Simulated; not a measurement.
# Ir4La6Si4, r2SCAN: a self-consistent calculation at fixed positions

Program: an electronic-structure code (development build), plane waves with its own PAW datasets. The cell is a known structure type with other elements put in, at an estimated volume. It was generated, and needn't be a real material.

## Input

Lengths are in Å, energies in eV and positions fractional. Keys for the starting density, mixing and convergence are left out.

```yaml
crystal:
  lattice:
    - [4.193999, 0.0, 0.0]
    - [2.096999, -5.422132, 0.0]
    - [0.0, 0.0, -13.589932]
  atoms:
    - { symbol: Ir, position: [0.81472, 0.37056, 0.75] }
    - { symbol: Ir, position: [0.18528, 0.62944, 0.25] }
    - { symbol: La, position: [0.5176, 0.9648, 0.75] }
    - { symbol: La, position: [0.4824, 0.0352, 0.25] }
    - { symbol: Si, position: [0.9393, 0.1214, 0.9112] }
    - { symbol: Si, position: [0.0607, 0.8786, 0.4112] }
    - { symbol: Si, position: [0.0607, 0.8786, 0.0888] }
    - { symbol: Si, position: [0.9393, 0.1214, 0.5888] }
    - { symbol: Ir, position: [0.5, 0.0, 0.0] }
    - { symbol: Ir, position: [0.5, 0.0, 0.5] }
    - { symbol: La, position: [0.22592, 0.54816, 0.89607] }
    - { symbol: La, position: [0.77408, 0.45184, 0.39607] }
    - { symbol: La, position: [0.77408, 0.45184, 0.10393] }
    - { symbol: La, position: [0.22592, 0.54816, 0.60393] }
kpoints:
  mp_grid: { grid: [5, 4, 2], shift: [0.0, 0.0, 0.0] }
magnetization:
  spin_polarized: false
scf:
  occupations: { method: fermi_dirac }
  lower_state_search: "off"
hamiltonian:
  pseudopotentials: { kind: paw }
  xc: r2scan
basis:
  ecutwfc: 500
```

## Result

- Free energy: -87952.6144 eV per cell, -6282.3296 eV per atom (its zero depends on the PAW datasets)
- Energy extrapolated to zero smearing: -87952.4859 eV per cell
- Valence electrons: 150
- k-points at the start of the run: 22
- Spin: not polarised

Electrons near each atom are the smooth valence density's integral over a sphere (radii in Å: Ir 1.40, La 1.40, Si 1.40). The spheres may overlap, only waves up to 11 Å⁻¹ are summed, and the values aren't ionic charges.

| Atom | Electrons |
|---|---|
| Ir 1 | 16.12 |
| Ir 2 | 16.12 |
| La 3 | 8.29 |
| La 4 | 8.29 |
| Si 5 | 3.61 |
| Si 6 | 3.61 |
| Si 7 | 3.61 |
| Si 8 | 3.61 |
| Ir 9 | 16.07 |
| Ir 10 | 16.07 |
| La 11 | 8.29 |
| La 12 | 8.29 |
| La 13 | 8.29 |
| La 14 | 8.29 |

Long-wave Fourier components of the smooth valence density, as its integral over the cell times exp(-iG·r), in electrons:

| h k l | d, Å | Re | Im |
|---|---|---|---|
| 0 0 2 | 6.795 | -2.76 | 0.00 |
| 0 1 0 | 5.422 | 2.51 | 0.00 |
| 0 1 1 | 5.036 | 15.7 | 0.00 |
| 0 1 -1 | 5.036 | -15.7 | 0.00 |
| 0 1 2 | 4.238 | 27.8 | 0.00 |
| 0 1 -2 | 4.238 | 27.8 | 0.00 |
| 1 0 0 | 3.912 | -15.9 | 0.00 |
| 1 1 0 | 3.912 | -15.9 | 0.00 |
| 1 0 1 | 3.759 | -11.7 | 0.00 |
| 1 0 -1 | 3.759 | 11.7 | 0.00 |
| 1 1 1 | 3.759 | 11.7 | 0.00 |
| 1 1 -1 | 3.759 | -11.7 | 0.00 |
| 0 1 3 | 3.476 | -15.6 | 0.00 |
| 0 1 -3 | 3.476 | 15.6 | 0.00 |

This state isn't known to be the ground state.
